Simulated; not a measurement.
# Co2P2S2, r2SCAN +U: a self-consistent calculation at fixed positions

Program: an electronic-structure code (development build), plane waves with its own PAW datasets. The cell is a known structure type with other elements put in, then strained and with its atoms displaced. It was generated, and needn't be a real material.

## Input

Lengths are in Å, energies in eV and positions fractional. Keys for the starting density, mixing and convergence are left out.

```yaml
crystal:
  lattice:
    - [4.445855, -0.000921, -0.000248]
    - [-0.001106, 5.339025, 0.000509]
    - [-0.000183, 0.000314, 3.290537]
  atoms:
    - { symbol: Co, position: [0.297097, 0.995228, 0.004461], spin: 2.1 }
    - { symbol: Co, position: [0.722771, 0.48606, 0.525082], spin: -2.1 }
    - { symbol: P, position: [0.052234, 0.365618, 0.04351] }
    - { symbol: P, position: [0.937996, 0.871417, 0.463343] }
    - { symbol: S, position: [0.44227, 0.638527, 0.974871] }
    - { symbol: S, position: [0.544765, 0.131768, 0.506552] }
  symmetry: { detect: false, time_reversal: true }
kpoints:
  mp_grid: { grid: [4, 4, 6], shift: [0.5, 0.0, 0.5] }
magnetization:
  spin_polarized: true
scf:
  occupations: { method: fermi_dirac }
hamiltonian:
  pseudopotentials: { kind: paw }
  xc: r2scan
  hubbard: { projectors: atomic, sites: [{ species: Co, l: d, u_eff: 6.38 }] }
basis:
  ecutwfc: 500
```

## Result

- Free energy: -13587.8628 eV per cell, -2264.6438 eV per atom (its zero depends on the PAW datasets)
- Energy extrapolated to zero smearing: -13587.8447 eV per cell
- Valence electrons: 56
- k-points at the start of the run: 48
- Spin: collinear
- Total spin moment of the cell: about -0.2 μB

Electrons near each atom are the smooth valence density's integral over a sphere (radii in Å: Co 1.39, P 1.39, S 1.32). The spheres may overlap, only waves up to 11 Å⁻¹ are summed, and the values aren't ionic charges. The spin moments are the program's own, from other spheres that don't overlap.

| Atom | Electrons | Spin moment, μB |
|---|---|---|
| Co 1 | 17.98 | -0.40 |
| Co 2 | 17.80 | -0.48 |
| P 3 | 4.69 | 0.15 |
| P 4 | 4.64 | 0.15 |
| S 5 | 5.85 | 0.06 |
| S 6 | 5.94 | 0.05 |

Long-wave Fourier components of the smooth valence density, as its integral over the cell times exp(-iG·r), in electrons:

| h k l | d, Å | Re | Im |
|---|---|---|---|
| 0 1 0 | 5.339 | 0.28 | -0.84 |
| 1 0 0 | 4.446 | -8.68 | 0.29 |
| 1 -1 0 | 3.417 | -3.67 | -23.8 |
| 1 1 0 | 3.416 | 0.12 | -23.9 |
| 0 0 1 | 3.291 | 0.12 | 1.31 |
| 0 1 1 | 2.801 | 19.3 | 0.32 |
| 0 1 -1 | 2.801 | 19.5 | 5.12 |
| 0 2 0 | 2.670 | 23.0 | 1.28 |
| 1 0 -1 | 2.645 | 0.68 | -23.9 |
| 1 0 1 | 2.645 | -3.48 | -26.2 |
| 1 -1 -1 | 2.370 | -5.01 | 3.49 |
| 1 -1 1 | 2.370 | -2.30 | 3.84 |
| 1 1 1 | 2.370 | -3.20 | -2.52 |
| 1 1 -1 | 2.370 | -6.14 | -4.21 |

This state isn't known to be the ground state.
